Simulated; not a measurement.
# S4Pd2, PBE with spin-orbit coupling: a self-consistent calculation at fixed positions

Program: an electronic-structure code (development build), plane waves with its own PAW datasets. The cell is a known structure type with other elements put in, then strained and with its atoms displaced. It was generated, and needn't be a real material.

## Input

Lengths are in Å, energies in eV and positions fractional. Keys for the starting density, mixing and convergence are left out.

```yaml
crystal:
  lattice:
    - [3.632487, 0.025745, 0.012937]
    - [0.025745, 3.672813, 0.006578]
    - [0.026396, 0.01342, 7.416379]
  atoms:
    - { symbol: S, position: [0.995541, 0.979727, 0.991966] }
    - { symbol: S, position: [0.532838, 0.480987, 0.001278] }
    - { symbol: S, position: [0.493687, 0.977329, 0.620627] }
    - { symbol: S, position: [0.024415, 0.537126, 0.358272] }
    - { symbol: Pd, position: [0.501135, 0.015541, 0.268066], spin: 1, spin_axis: [0.00356, 0.00181, 0.99999] }
    - { symbol: Pd, position: [0.020047, 0.509124, 0.721472], spin: 1, spin_axis: [0.00356, 0.00181, 0.99999] }
kpoints:
  mp_grid: { grid: [5, 5, 3], shift: [0.5, 0.5, 0.0] }
magnetization:
  noncollinear: true
  spin_orbit: true
scf:
  occupations: { method: gaussian, width: 0.062 }
hamiltonian:
  pseudopotentials: { kind: paw_fr }
  xc: pbe
basis:
  ecutwfc: 420
```

## Result

- Free energy: -17555.7113 eV per cell, -2925.9519 eV per atom (its zero depends on the PAW datasets)
- Energy extrapolated to zero smearing: -17555.7057 eV per cell
- Valence electrons: 60
- k-points at the start of the run: 75
- Spin: spinor wavefunctions, with every site's spin moment under 0.01 μB

Electrons near each atom are the smooth valence density's integral over a sphere (radii in Å: S 1.32, Pd 1.40). The spheres may overlap, only waves up to 11 Å⁻¹ are summed, and the values aren't ionic charges.

| Atom | Electrons |
|---|---|
| S 1 | 5.18 |
| S 2 | 5.18 |
| S 3 | 5.11 |
| S 4 | 5.11 |
| Pd 5 | 17.15 |
| Pd 6 | 17.10 |

Long-wave Fourier components of the smooth valence density, as its integral over the cell times exp(-iG·r), in electrons:

| h k l | d, Å | Re | Im |
|---|---|---|---|
| 0 0 1 | 7.416 | -1.58 | -0.41 |
| 0 0 2 | 3.708 | -19.3 | -1.47 |
| 0 1 0 | 3.672 | 0.00 | 0.75 |
| 1 0 0 | 3.632 | -0.07 | -1.46 |
| 0 1 1 | 3.296 | -1.20 | -20.7 |
| 0 1 -1 | 3.287 | 2.17 | 19.3 |
| 1 0 1 | 3.271 | 0.92 | 21.5 |
| 1 0 -1 | 3.253 | -1.77 | -18.9 |
| 0 1 2 | 2.614 | 0.39 | 2.74 |
| 0 1 -2 | 2.605 | -0.14 | -2.05 |
| 1 0 2 | 2.604 | -0.26 | -0.27 |
| 1 1 0 | 2.601 | -20.1 | 3.45 |
| 1 0 -2 | 2.586 | 0.25 | 3.55 |
| 1 -1 0 | 2.564 | -20.1 | -0.97 |

This state isn't known to be the ground state.
